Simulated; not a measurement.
# Ti2Ge2Sm2, PBE: a self-consistent calculation at fixed positions

Program: an electronic-structure code (development build), plane waves with its own PAW datasets. The cell is a known structure type with other elements put in, then strained and with its atoms displaced. It was generated, and needn't be a real material.

## Input

Lengths are in Å, energies in eV and positions fractional. Keys for the starting density, mixing and convergence are left out.

```yaml
crystal:
  lattice:
    - [4.19982, 0.070052, 0.056897]
    - [0.070052, 4.282685, -0.17136]
    - [0.107277, -0.323095, 7.520424]
  atoms:
    - { symbol: Ti, position: [0.739643, 0.177054, 0.004371] }
    - { symbol: Ti, position: [0.230877, 0.663748, 0.986325] }
    - { symbol: Ge, position: [0.183317, 0.254877, 0.293415] }
    - { symbol: Ge, position: [0.753624, 0.767112, 0.727691] }
    - { symbol: Sm, position: [0.23695, 0.297857, 0.662968] }
    - { symbol: Sm, position: [0.784325, 0.742795, 0.343167] }
kpoints:
  mp_grid: { grid: [4, 4, 3], shift: [0.0, 0.0, 0.5] }
magnetization:
  spin_polarized: false
scf:
  occupations: { method: fermi_dirac }
  lower_state_search: "off"
hamiltonian:
  pseudopotentials: { kind: paw }
  xc: pbe
basis:
  ecutwfc: 420
```

## Result

- Free energy: -30071.3182 eV per cell, -5011.8864 eV per atom (its zero depends on the PAW datasets)
- Energy extrapolated to zero smearing: -30070.5254 eV per cell
- Valence electrons: 84
- k-points at the start of the run: 26
- Spin: not polarised

Electrons near each atom are the smooth valence density's integral over a sphere (radii in Å: Ti 1.40, Ge 1.40, Sm 1.40). The spheres may overlap, only waves up to 11 Å⁻¹ are summed, and the values aren't ionic charges.

| Atom | Electrons |
|---|---|
| Ti 1 | 10.73 |
| Ti 2 | 10.73 |
| Ge 3 | 13.10 |
| Ge 4 | 13.11 |
| Sm 5 | 13.82 |
| Sm 6 | 13.80 |

Long-wave Fourier components of the smooth valence density, as its integral over the cell times exp(-iG·r), in electrons:

| h k l | d, Å | Re | Im |
|---|---|---|---|
| 0 0 1 | 7.499 | 1.21 | 1.29 |
| 0 1 0 | 4.269 | -3.76 | 0.08 |
| 1 0 0 | 4.197 | 8.85 | 0.80 |
| 0 1 -1 | 3.851 | 5.94 | 1.77 |
| 0 0 2 | 3.749 | -11.9 | 4.03 |
| 1 0 1 | 3.710 | -4.46 | -4.06 |
| 1 0 -1 | 3.616 | -0.28 | 5.99 |
| 0 1 1 | 3.584 | -3.73 | -0.70 |
| 1 1 0 | 3.046 | -23.9 | 9.12 |
| 1 -1 0 | 2.942 | 21.1 | 11.6 |
| 0 1 -2 | 2.942 | 8.74 | -1.60 |
| 1 1 -1 | 2.861 | 29.1 | 7.56 |
| 1 0 2 | 2.838 | -9.94 | 2.18 |
| 1 -1 1 | 2.815 | -25.7 | 4.49 |

This state isn't known to be the ground state.
